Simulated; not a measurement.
# LuCd, a composed functional: a self-consistent calculation at fixed positions

Program: an electronic-structure code (development build), plane waves with its own PAW datasets. The cell is a known structure type with other elements put in, at an estimated volume. It was generated, and needn't be a real material.

## Input

Lengths are in Å, energies in eV and positions fractional. Keys for the starting density, mixing and convergence are left out.

```yaml
crystal:
  lattice:
    - [3.675315, 0.0, 0.0]
    - [0.0, 3.675315, 0.0]
    - [0.0, 0.0, 3.675315]
  atoms:
    - { symbol: Lu, position: [0.5, 0.5, 0.5] }
    - { symbol: Cd, position: [0.0, 0.0, 0.0] }
kpoints:
  mp_grid: { grid: [3, 3, 3], shift: [0, 0, 0] }
magnetization:
  spin_polarized: false
scf:
  occupations: { method: gaussian, width: 0.0195 }
hamiltonian:
  pseudopotentials: { kind: paw }
  xc: { exchange: pbe, correlation: pbe, exx: { coeff: 0.218 } }
basis:
  ecutwfc: 420
```

## Result

The hybrid ran on the mesh above. Its free energy and density were then corrected to a 5×5×5 mesh, by adding the change that a PBE run showed between the two meshes.

- Free energy: -22987.8276 eV per cell, -11493.9138 eV per atom (its zero depends on the PAW datasets)
- Valence electrons: 45
- k-points at the start of the run: 4
- Spin: not polarised

Electrons near each atom are the smooth valence density's integral over a sphere (radii in Å: Lu 1.40, Cd 1.40). The spheres may overlap, only waves up to 11 Å⁻¹ are summed, and the values aren't ionic charges.

| Atom | Electrons |
|---|---|
| Lu 1 | 22.74 |
| Cd 2 | 18.83 |

Long-wave Fourier components of the smooth valence density, as its integral over the cell times exp(-iG·r), in electrons:

| h k l | d, Å | Re | Im |
|---|---|---|---|
| 0 0 1 | 3.675 | -3.79 | 0.00 |
| 0 1 0 | 3.675 | -3.79 | 0.00 |
| 1 0 0 | 3.675 | -3.79 | 0.00 |
| 0 1 1 | 2.599 | 27.7 | 0.00 |
| 0 1 -1 | 2.599 | 27.7 | 0.00 |
| 1 0 1 | 2.599 | 27.7 | 0.00 |
| 1 0 -1 | 2.599 | 27.7 | 0.00 |
| 1 1 0 | 2.599 | 27.7 | 0.00 |
| 1 -1 0 | 2.599 | 27.7 | 0.00 |
| 1 1 1 | 2.122 | -3.54 | 0.00 |
| 1 1 -1 | 2.122 | -3.54 | 0.00 |
| 1 -1 1 | 2.122 | -3.54 | 0.00 |
| 1 -1 -1 | 2.122 | -3.54 | 0.00 |
| 0 0 2 | 1.838 | 19.8 | 0.00 |

This state isn't known to be the ground state.
